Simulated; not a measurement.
# Ba2Cl2O2, a composed functional: a self-consistent calculation at fixed positions

Program: an electronic-structure code (development build), plane waves with its own PAW datasets. The cell is a known structure type with other elements put in, then strained and with its atoms displaced. It was generated, and needn't be a real material.

## Input

Lengths are in Å, energies in eV and positions fractional. Keys for the starting density, mixing and convergence are left out.

```yaml
crystal:
  lattice:
    - [4.510329, -0.001364, 0.018128]
    - [-0.001364, 4.568438, 0.017856]
    - [0.029922, 0.029473, 7.249069]
  atoms:
    - { symbol: Ba, position: [0.210538, 0.241628, 0.200868] }
    - { symbol: Ba, position: [0.726538, 0.768687, 0.8312] }
    - { symbol: Cl, position: [0.239825, 0.264485, 0.624874] }
    - { symbol: Cl, position: [0.724191, 0.733218, 0.330414] }
    - { symbol: O, position: [0.730129, 0.275402, 0.987886] }
    - { symbol: O, position: [0.250572, 0.778396, 0.021866] }
kpoints:
  mp_grid: { grid: [2, 2, 2], shift: [0, 0, 0] }
magnetization:
  spin_polarized: false
scf:
  occupations: { method: gaussian, width: 0.0141 }
hamiltonian:
  pseudopotentials: { kind: paw }
  xc:
    exchange: pbe
    correlation: pbe
    exx: { coeff: 0.229, omega: 0.177 }
total_charge: -1
basis:
  ecutwfc: 420
```

## Result

The hybrid ran on the mesh above. Its free energy and density were then corrected to a 4×4×3 mesh, by adding the change that a PBE run showed between the two meshes.

- Free energy: -15203.6113 eV per cell, -2533.9352 eV per atom (its zero depends on the PAW datasets)
- Valence electrons: 47
- k-points at the start of the run: 8
- Spin: not polarised

Electrons near each atom are the smooth valence density's integral over a sphere (radii in Å: Ba 1.40, Cl 1.28, O 0.95). The spheres may overlap, only waves up to 11 Å⁻¹ are summed, and the values aren't ionic charges.

| Atom | Electrons |
|---|---|
| Ba 1 | 7.42 |
| Ba 2 | 7.43 |
| Cl 3 | 6.27 |
| Cl 4 | 6.27 |
| O 5 | 5.55 |
| O 6 | 5.56 |

Long-wave Fourier components of the smooth valence density, as its integral over the cell times exp(-iG·r), in electrons:

| h k l | d, Å | Re | Im |
|---|---|---|---|
| 0 0 1 | 7.249 | 10.5 | -2.07 |
| 0 1 0 | 4.568 | 0.06 | -0.07 |
| 1 0 0 | 4.510 | -0.63 | 0.00 |
| 0 1 1 | 3.879 | 0.46 | 2.16 |
| 0 1 -1 | 3.851 | 1.54 | 1.70 |
| 1 0 1 | 3.844 | -3.13 | 1.04 |
| 1 0 -1 | 3.816 | 2.10 | 2.96 |
| 0 0 2 | 3.624 | 1.33 | 0.01 |
| 1 -1 0 | 3.211 | 6.07 | 0.42 |
| 1 1 0 | 3.208 | -5.83 | -3.21 |
| 1 1 1 | 2.946 | 8.62 | -0.58 |
| 1 -1 1 | 2.936 | -10.6 | -2.54 |
| 1 -1 -1 | 2.935 | -9.93 | -1.26 |
| 1 1 -1 | 2.922 | 12.1 | -1.27 |

This state isn't known to be the ground state.
